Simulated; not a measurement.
# Zn5Sm, r2SCAN: a self-consistent calculation at fixed positions

Program: an electronic-structure code (development build), plane waves with its own PAW datasets. The cell is strained, with displaced atoms. It was generated, and needn't be a real material.

## Input

Lengths are in Å, energies in eV and positions fractional. Keys for the starting density, mixing and convergence are left out.

```yaml
crystal:
  lattice:
    - [5.505144, -0.003602, -0.011376]
    - [-2.755692, 4.745868, 0.011749]
    - [-0.009064, 0.005576, 4.409164]
  atoms:
    - { symbol: Zn, position: [0.517585, 0.040041, 0.526148] }
    - { symbol: Zn, position: [0.502452, 0.439281, 0.465365] }
    - { symbol: Zn, position: [0.913055, 0.395192, 0.50028] }
    - { symbol: Sm, position: [0.055892, 0.080586, 0.026192] }
    - { symbol: Zn, position: [0.292493, 0.613867, 0.097869] }
    - { symbol: Zn, position: [0.643689, 0.312512, 0.032516] }
kpoints:
  mp_grid: { grid: [4, 4, 4], shift: [0.5, 0.5, 0.5] }
magnetization:
  spin_polarized: false
scf:
  occupations: { method: fermi_dirac }
  lower_state_search: standard
hamiltonian:
  pseudopotentials: { kind: paw }
  xc: r2scan
basis:
  ecutwfc: 500
```

## Result

- Free energy: -24880.3324 eV per cell, -4146.7221 eV per atom (its zero depends on the PAW datasets)
- Energy extrapolated to zero smearing: -24880.2423 eV per cell
- Valence electrons: 76
- k-points at the start of the run: 32
- Spin: not polarised

Electrons near each atom are the smooth valence density's integral over a sphere (radii in Å: Zn 1.40, Sm 1.40). The spheres may overlap, only waves up to 11 Å⁻¹ are summed, and the values aren't ionic charges.

| Atom | Electrons |
|---|---|
| Zn 1 | 11.69 |
| Zn 2 | 11.61 |
| Zn 3 | 11.71 |
| Sm 4 | 13.75 |
| Zn 5 | 11.35 |
| Zn 6 | 11.56 |

Long-wave Fourier components of the smooth valence density, as its integral over the cell times exp(-iG·r), in electrons:

| h k l | d, Å | Re | Im |
|---|---|---|---|
| 1 -1 0 | 4.764 | -8.38 | -2.06 |
| 1 0 0 | 4.759 | -9.41 | 0.56 |
| 0 1 0 | 4.744 | -8.83 | -21.3 |
| 0 0 1 | 4.409 | -0.31 | -10.2 |
| 1 -1 -1 | 3.244 | 8.43 | 5.60 |
| 1 0 -1 | 3.238 | 15.2 | -10.6 |
| 0 1 1 | 3.234 | 6.26 | 9.39 |
| 1 0 1 | 3.231 | 6.82 | -7.53 |
| 1 -1 1 | 3.228 | 13.8 | 2.29 |
| 0 1 -1 | 3.226 | 5.15 | -3.32 |
| 2 -1 0 | 2.753 | 16.9 | 1.25 |
| 1 -2 0 | 2.744 | 14.1 | -2.30 |
| 1 1 0 | 2.741 | 16.6 | -1.06 |
| 2 -2 0 | 2.382 | 17.1 | -2.20 |

This state isn't known to be the ground state.
